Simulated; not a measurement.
# CuMn3N, PBE with spin-orbit coupling: a self-consistent calculation at fixed positions

Program: an electronic-structure code (development build), plane waves with its own PAW datasets. The cell is a known structure type with other elements put in, then strained and with its atoms displaced. It was generated, and needn't be a real material.

## Input

Lengths are in Å, energies in eV and positions fractional. Keys for the starting density, mixing and convergence are left out.

```yaml
crystal:
  lattice:
    - [3.806044, 0.014384, -0.016203]
    - [0.014384, 3.964149, 0.119777]
    - [-0.016203, 0.119777, 3.960245]
  atoms:
    - { symbol: Cu, position: [0.001595, 0.998363, 0.997781], spin: 1, spin_axis: [0.44502, 0.02882, 0.89506] }
    - { symbol: Mn, position: [0.02363, 0.489177, 0.504255], spin: 4.5, spin_axis: [0.44939, -0.02527, -0.89298] }
    - { symbol: Mn, position: [0.522143, 0.999662, 0.522803], spin: 4.5, spin_axis: [0.44502, 0.02882, 0.89506] }
    - { symbol: Mn, position: [0.518012, 0.47899, 0.998599], spin: 4.5, spin_axis: [0.44939, -0.02527, -0.89298] }
    - { symbol: "N", position: [0.501272, 0.489235, 0.48021] }
kpoints:
  mp_grid: { grid: [5, 5, 5], shift: [0.0, 0.0, 0.0] }
magnetization:
  noncollinear: true
  spin_orbit: true
scf:
  occupations: { method: fermi_dirac }
hamiltonian:
  pseudopotentials: { kind: paw_fr }
  xc: pbe
basis:
  ecutwfc: 420
```

## Result

- Free energy: -18707.1142 eV per cell, -3741.4228 eV per atom (its zero depends on the PAW datasets)
- Energy extrapolated to zero smearing: -18707.0443 eV per cell
- Valence electrons: 69
- k-points at the start of the run: 125
- Spin: spinor wavefunctions
- Total spin moment of the cell: about (0.2, 0.0, -0.1) μB

Electrons near each atom are the smooth valence density's integral over a sphere (radii in Å: Cu 1.40, Mn 1.40, N 1.02). The spheres may overlap, only waves up to 11 Å⁻¹ are summed, and the values aren't ionic charges. The spin moments are the program's own, under a smooth weight round each atom that overlaps its neighbours', so an atom can show some of a neighbour's spin and they needn't add up to the total.

| Atom | Electrons | Spin moment (x, y, z), μB |
|---|---|---|
| Cu 1 | 18.56 | 0.01, 0.00, 0.00 |
| Mn 2 | 15.02 | -2.43, 0.29, 0.49 |
| Mn 3 | 14.77 | 1.84, -0.81, 1.88 |
| Mn 4 | 14.80 | 0.75, 0.56, -2.52 |
| N 5 | 5.22 | -0.06, 0.01, 0.00 |

Long-wave Fourier components of the smooth valence density, as its integral over the cell times exp(-iG·r), in electrons:

| h k l | d, Å | Re | Im |
|---|---|---|---|
| 0 1 0 | 3.959 | 0.42 | -2.48 |
| 0 0 1 | 3.955 | 0.45 | 1.88 |
| 1 0 0 | 3.806 | 0.45 | 1.08 |
| 0 1 1 | 2.886 | 7.54 | 1.41 |
| 1 1 0 | 2.754 | 7.37 | 2.53 |
| 1 0 -1 | 2.754 | 7.36 | 1.69 |
| 1 -1 0 | 2.733 | 7.25 | 0.61 |
| 1 0 1 | 2.730 | 7.02 | 0.45 |
| 0 1 -1 | 2.717 | 7.35 | -1.93 |
| 1 -1 -1 | 2.300 | 35.1 | -3.64 |
| 1 1 1 | 2.299 | 35.2 | -3.35 |
| 1 1 -1 | 2.223 | 34.6 | -0.32 |
| 1 -1 1 | 2.200 | 33.5 | -6.39 |
| 0 2 0 | 1.979 | 35.2 | 3.47 |

This state isn't known to be the ground state.
